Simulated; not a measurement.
# Cs2Y2Pd2Te6, r2SCAN: a self-consistent calculation at fixed positions

Program: an electronic-structure code (development build), plane waves with its own PAW datasets. The cell is a known structure type with other elements put in, then strained and with its atoms displaced. It was generated, and needn't be a real material.

## Input

Lengths are in Å, energies in eV and positions fractional. Keys for the starting density, mixing and convergence are left out.

```yaml
crystal:
  lattice:
    - [4.504836, 0.003775, -0.047385]
    - [2.246155, -7.505057, -0.016677]
    - [0.119974, 0.010707, -11.461714]
  atoms:
    - { symbol: Cs, position: [0.736889, 0.454621, 0.764503] }
    - { symbol: Cs, position: [0.255109, 0.525971, 0.236026] }
    - { symbol: "Y", position: [0.075112, 0.96645, 0.014627] }
    - { symbol: "Y", position: [0.98283, 0.066258, 0.472271] }
    - { symbol: Pd, position: [0.494843, 0.05049, 0.742358] }
    - { symbol: Pd, position: [0.484818, 0.928041, 0.228289] }
    - { symbol: Te, position: [0.388483, 0.259697, 0.936875] }
    - { symbol: Te, position: [0.720337, 0.704405, 0.43655] }
    - { symbol: Te, position: [0.670693, 0.731021, 0.053302] }
    - { symbol: Te, position: [0.273765, 0.299791, 0.560548] }
    - { symbol: Te, position: [0.213183, 0.808997, 0.747154] }
    - { symbol: Te, position: [0.99342, 0.136169, 0.253433] }
kpoints:
  mp_grid: { grid: [4, 3, 2], shift: [0.5, 0.5, 0.5] }
magnetization:
  spin_polarized: false
scf:
  occupations: { method: methfessel_paxton, width: 0.0937 }
  lower_state_search: "off"
hamiltonian:
  pseudopotentials: { kind: paw }
  xc: r2scan
basis:
  ecutwfc: 500
```

## Result

- Free energy: -75039.8677 eV per cell, -6253.3223 eV per atom (its zero depends on the PAW datasets)
- Energy extrapolated to zero smearing: -75039.8681 eV per cell
- Valence electrons: 172
- k-points at the start of the run: 12
- Spin: not polarised

Electrons near each atom are the smooth valence density's integral over a sphere (radii in Å: Cs 1.40, Y 1.40, Pd 1.40, Te 1.40). The spheres may overlap, only waves up to 11 Å⁻¹ are summed, and the values aren't ionic charges.

| Atom | Electrons |
|---|---|
| Cs 1 | 6.78 |
| Cs 2 | 6.74 |
| Y 3 | 8.82 |
| Y 4 | 8.91 |
| Pd 5 | 17.16 |
| Pd 6 | 17.48 |
| Te 7 | 14.16 |
| Te 8 | 14.04 |
| Te 9 | 14.35 |
| Te 10 | 14.22 |
| Te 11 | 14.10 |
| Te 12 | 14.47 |

Long-wave Fourier components of the smooth valence density, as its integral over the cell times exp(-iG·r), in electrons:

| h k l | d, Å | Re | Im |
|---|---|---|---|
| 0 0 1 | 11.460 | 2.78 | -1.96 |
| 0 1 0 | 7.507 | 37.9 | 2.02 |
| 0 1 -1 | 6.285 | -5.45 | 11.7 |
| 0 1 1 | 6.274 | 16.9 | 1.62 |
| 0 0 2 | 5.730 | -14.8 | -2.65 |
| 0 1 -2 | 4.559 | -26.1 | -0.51 |
| 0 1 2 | 4.551 | -18.7 | -6.94 |
| 1 0 0 | 4.316 | -20.0 | -12.9 |
| 1 1 0 | 4.312 | -28.0 | -15.3 |
| 1 0 1 | 4.067 | 4.24 | -13.4 |
| 1 1 1 | 4.062 | -16.5 | 3.15 |
| 1 0 -1 | 4.012 | -28.5 | 11.6 |
| 1 1 -1 | 4.010 | 22.2 | 0.09 |
| 0 0 3 | 3.820 | -2.32 | -5.31 |

This state isn't known to be the ground state.
